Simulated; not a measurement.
# Pb4As4Te4, r2SCAN: a self-consistent calculation at fixed positions

Program: an electronic-structure code (development build), plane waves with its own PAW datasets. The cell is a known structure type with other elements put in, then strained and with its atoms displaced. It was generated, and needn't be a real material.

## Input

Lengths are in Å, energies in eV and positions fractional. Keys for the starting density, mixing and convergence are left out.

```yaml
crystal:
  lattice:
    - [6.818763, -0.1516, 0.349384]
    - [-0.1516, 7.08563, 0.129322]
    - [0.349384, 0.129322, 6.579133]
  atoms:
    - { symbol: Pb, position: [0.987809, 0.002499, 0.00173] }
    - { symbol: Pb, position: [0.496185, 0.994724, 0.498728] }
    - { symbol: Pb, position: [0.48837, 0.526479, 0.009231] }
    - { symbol: Pb, position: [0.999872, 0.485213, 0.514472] }
    - { symbol: As, position: [0.618619, 0.61617, 0.633544] }
    - { symbol: As, position: [0.874548, 0.397813, 0.114264] }
    - { symbol: As, position: [0.109302, 0.889117, 0.402247] }
    - { symbol: As, position: [0.385377, 0.127492, 0.885537] }
    - { symbol: Te, position: [0.391434, 0.387455, 0.374734] }
    - { symbol: Te, position: [0.114425, 0.62556, 0.899041] }
    - { symbol: Te, position: [0.880071, 0.118536, 0.607842] }
    - { symbol: Te, position: [0.623559, 0.893662, 0.140268] }
kpoints:
  mp_grid: { grid: [3, 3, 3], shift: [0.5, 0.0, 0.5] }
magnetization:
  spin_polarized: false
scf:
  occupations: { method: fermi_dirac }
  lower_state_search: "off"
hamiltonian:
  pseudopotentials: { kind: paw }
  xc: r2scan
basis:
  ecutwfc: 500
```

## Result

- Free energy: -95115.5527 eV per cell, -7926.2961 eV per atom (its zero depends on the PAW datasets)
- Energy extrapolated to zero smearing: -95115.4691 eV per cell
- Valence electrons: 180
- k-points at the start of the run: 14
- Spin: not polarised

Electrons near each atom are the smooth valence density's integral over a sphere (radii in Å: Pb 1.40, As 1.40, Te 1.40). The spheres may overlap, only waves up to 11 Å⁻¹ are summed, and the values aren't ionic charges.

| Atom | Electrons |
|---|---|
| Pb 1 | 12.16 |
| Pb 2 | 12.19 |
| Pb 3 | 12.24 |
| Pb 4 | 12.14 |
| As 5 | 13.97 |
| As 6 | 14.01 |
| As 7 | 13.97 |
| As 8 | 13.87 |
| Te 9 | 14.22 |
| Te 10 | 14.24 |
| Te 11 | 14.25 |
| Te 12 | 14.31 |

Long-wave Fourier components of the smooth valence density, as its integral over the cell times exp(-iG·r), in electrons:

| h k l | d, Å | Re | Im |
|---|---|---|---|
| 0 1 0 | 7.076 | -0.15 | 0.99 |
| 1 0 0 | 6.785 | -0.18 | 2.39 |
| 0 0 1 | 6.549 | -0.30 | -1.20 |
| 1 -1 0 | 5.016 | 0.87 | 1.58 |
| 1 0 1 | 4.981 | 0.59 | 1.72 |
| 0 1 1 | 4.909 | -4.02 | 1.19 |
| 1 1 0 | 4.787 | 1.03 | 0.64 |
| 0 1 -1 | 4.710 | -3.69 | 2.99 |
| 1 0 -1 | 4.482 | -1.52 | -2.51 |
| 1 -1 1 | 4.079 | 2.02 | -0.63 |
| 1 1 1 | 4.068 | 1.92 | 3.00 |
| 1 -1 -1 | 3.892 | -2.22 | -0.47 |
| 1 1 -1 | 3.689 | -3.64 | 2.48 |
| 0 2 0 | 3.538 | 45.1 | -1.88 |

This state isn't known to be the ground state.
